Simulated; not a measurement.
# Te4Se2La2, PBE with spin-orbit coupling: a self-consistent calculation at fixed positions

Program: an electronic-structure code (development build), plane waves with its own PAW datasets. The cell is strained, with displaced atoms. It was generated, and needn't be a real material.

## Input

Lengths are in Å, energies in eV and positions fractional. Keys for the starting density, mixing and convergence are left out.

```yaml
crystal:
  lattice:
    - [4.227443, 0.014535, 0.013141]
    - [2.070746, -12.614571, -0.035821]
    - [-0.013177, -0.014377, -4.175636]
  atoms:
    - { symbol: Te, position: [0.89755, 0.120354, 0.823815] }
    - { symbol: Te, position: [0.02214, 0.851481, 0.236422] }
    - { symbol: Te, position: [0.526993, 0.856651, 0.74242] }
    - { symbol: Te, position: [0.604237, 0.085839, 0.242797] }
    - { symbol: Se, position: [0.329229, 0.391713, 0.712696] }
    - { symbol: Se, position: [0.754107, 0.566077, 0.230265] }
    - { symbol: La, position: [0.115141, 0.647246, 0.790073] }
    - { symbol: La, position: [0.871557, 0.339345, 0.21863] }
kpoints:
  mp_grid: { grid: [4, 2, 4], shift: [0.5, 0.5, 0.0] }
magnetization:
  noncollinear: true
  spin_orbit: true
scf:
  occupations: { method: fermi_dirac, width: 0.0475 }
hamiltonian:
  pseudopotentials: { kind: paw_fr }
  xc: pbe
basis:
  ecutwfc: 420
```

## Result

- Free energy: -51385.3860 eV per cell, -6423.1732 eV per atom (its zero depends on the PAW datasets)
- Energy extrapolated to zero smearing: -51385.3780 eV per cell
- Valence electrons: 118
- k-points at the start of the run: 16
- Spin: spinor wavefunctions, with every site's spin moment under 0.01 μB

Electrons near each atom are the smooth valence density's integral over a sphere (radii in Å: Te 1.40, Se 1.40, La 1.40). The spheres may overlap, only waves up to 11 Å⁻¹ are summed, and the values aren't ionic charges.

| Atom | Electrons |
|---|---|
| Te 1 | 14.53 |
| Te 2 | 14.18 |
| Te 3 | 14.15 |
| Te 4 | 14.50 |
| Se 5 | 15.13 |
| Se 6 | 15.20 |
| La 7 | 8.23 |
| La 8 | 8.21 |

Long-wave Fourier components of the smooth valence density, as the integral over the cell of the density times exp(-iG·r), in electrons:

| h k l | d, Å | Re | Im |
|---|---|---|---|
| 0 1 0 | 12.621 | 5.15 | 1.99 |
| 0 2 0 | 6.311 | 7.01 | 3.77 |
| 0 3 0 | 4.207 | -16.3 | -9.66 |
| 0 0 1 | 4.176 | 7.69 | -1.49 |
| 1 0 0 | 4.174 | 3.19 | 16.5 |
| 1 1 0 | 4.165 | 0.90 | 11.4 |
| 0 1 1 | 3.972 | 8.69 | -1.22 |
| 0 1 -1 | 3.956 | -1.10 | -0.30 |
| 1 -1 0 | 3.788 | -3.84 | 5.37 |
| 1 2 0 | 3.767 | 16.9 | 1.12 |
| 0 2 1 | 3.493 | -11.2 | -17.6 |
| 0 2 -1 | 3.471 | 11.1 | -0.34 |
| 1 -2 0 | 3.252 | -30.7 | 15.5 |
| 1 3 0 | 3.230 | -9.52 | -5.25 |

This state isn't known to be the ground state.
